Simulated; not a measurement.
# Rh6P4Mg, r2SCAN: a self-consistent calculation at fixed positions

Program: an electronic-structure code (development build), plane waves with its own PAW datasets. The cell is strained, with displaced atoms. It was generated, and needn't be a real material.

## Input

Lengths are in Å, energies in eV and positions fractional. Keys for the starting density, mixing and convergence are left out.

```yaml
crystal:
  lattice:
    - [3.584783, 6.099403, -0.042096]
    - [-3.528608, 6.06697, -0.079869]
    - [0.018911, -0.035253, 3.514114]
  atoms:
    - { symbol: Rh, position: [0.193546, 0.615253, 0.50848] }
    - { symbol: Rh, position: [0.627286, 0.199349, 0.479542] }
    - { symbol: Rh, position: [0.19502, 0.190263, 0.482932] }
    - { symbol: Rh, position: [0.540112, 0.938405, 0.016548] }
    - { symbol: Rh, position: [0.92461, 0.532982, 0.989056] }
    - { symbol: Rh, position: [0.528099, 0.528049, 0.993704] }
    - { symbol: P, position: [0.340217, 0.327522, 0.000542] }
    - { symbol: Mg, position: [0.996562, 0.995965, 0.971787] }
    - { symbol: P, position: [0.801691, 0.381722, 0.512087] }
    - { symbol: P, position: [0.367838, 0.830127, 0.500581] }
    - { symbol: P, position: [0.813666, 0.81487, 0.509808] }
kpoints:
  mp_grid: { grid: [3, 3, 5], shift: [0.5, 0.5, 0.5] }
magnetization:
  spin_polarized: false
scf:
  occupations: { method: fermi_dirac }
  lower_state_search: "off"
hamiltonian:
  pseudopotentials: { kind: paw }
  xc: r2scan
basis:
  ecutwfc: 500
```

## Result

- Free energy: -43463.1731 eV per cell, -3951.1976 eV per atom (its zero depends on the PAW datasets)
- Energy extrapolated to zero smearing: -43463.0981 eV per cell
- Valence electrons: 132
- k-points at the start of the run: 23
- Spin: not polarised

Electrons near each atom are the smooth valence density's integral over a sphere (radii in Å: Rh 1.40, P 1.39, Mg 1.40). The spheres may overlap, only waves up to 11 Å⁻¹ are summed, and the values aren't ionic charges.

| Atom | Electrons |
|---|---|
| Rh 1 | 16.59 |
| Rh 2 | 16.76 |
| Rh 3 | 16.66 |
| Rh 4 | 16.63 |
| Rh 5 | 16.56 |
| Rh 6 | 16.63 |
| P 7 | 5.25 |
| Mg 8 | 8.93 |
| P 9 | 5.29 |
| P 10 | 5.11 |
| P 11 | 5.09 |

Long-wave Fourier components of the smooth valence density, as the integral over the cell of the density times exp(-iG·r), in electrons:

| h k l | d, Å | Re | Im |
|---|---|---|---|
| 1 0 0 | 6.165 | -9.22 | -2.90 |
| 0 1 0 | 6.115 | -9.02 | -5.76 |
| 1 1 0 | 6.082 | -7.04 | 5.61 |
| 1 -1 0 | 3.556 | -8.65 | -1.16 |
| 2 1 0 | 3.537 | -9.62 | -0.49 |
| 0 0 1 | 3.513 | 2.83 | -0.47 |
| 1 2 0 | 3.509 | -10.6 | -0.90 |
| 2 0 0 | 3.083 | 12.5 | -19.1 |
| 0 1 -1 | 3.072 | -2.10 | 20.3 |
| 1 1 -1 | 3.069 | -6.02 | -19.2 |
| 0 2 0 | 3.058 | 16.6 | -18.8 |
| 1 0 -1 | 3.054 | -5.64 | 15.3 |
| 1 0 1 | 3.051 | -5.53 | 22.3 |
| 2 2 0 | 3.041 | 18.6 | 23.4 |

This state isn't known to be the ground state.
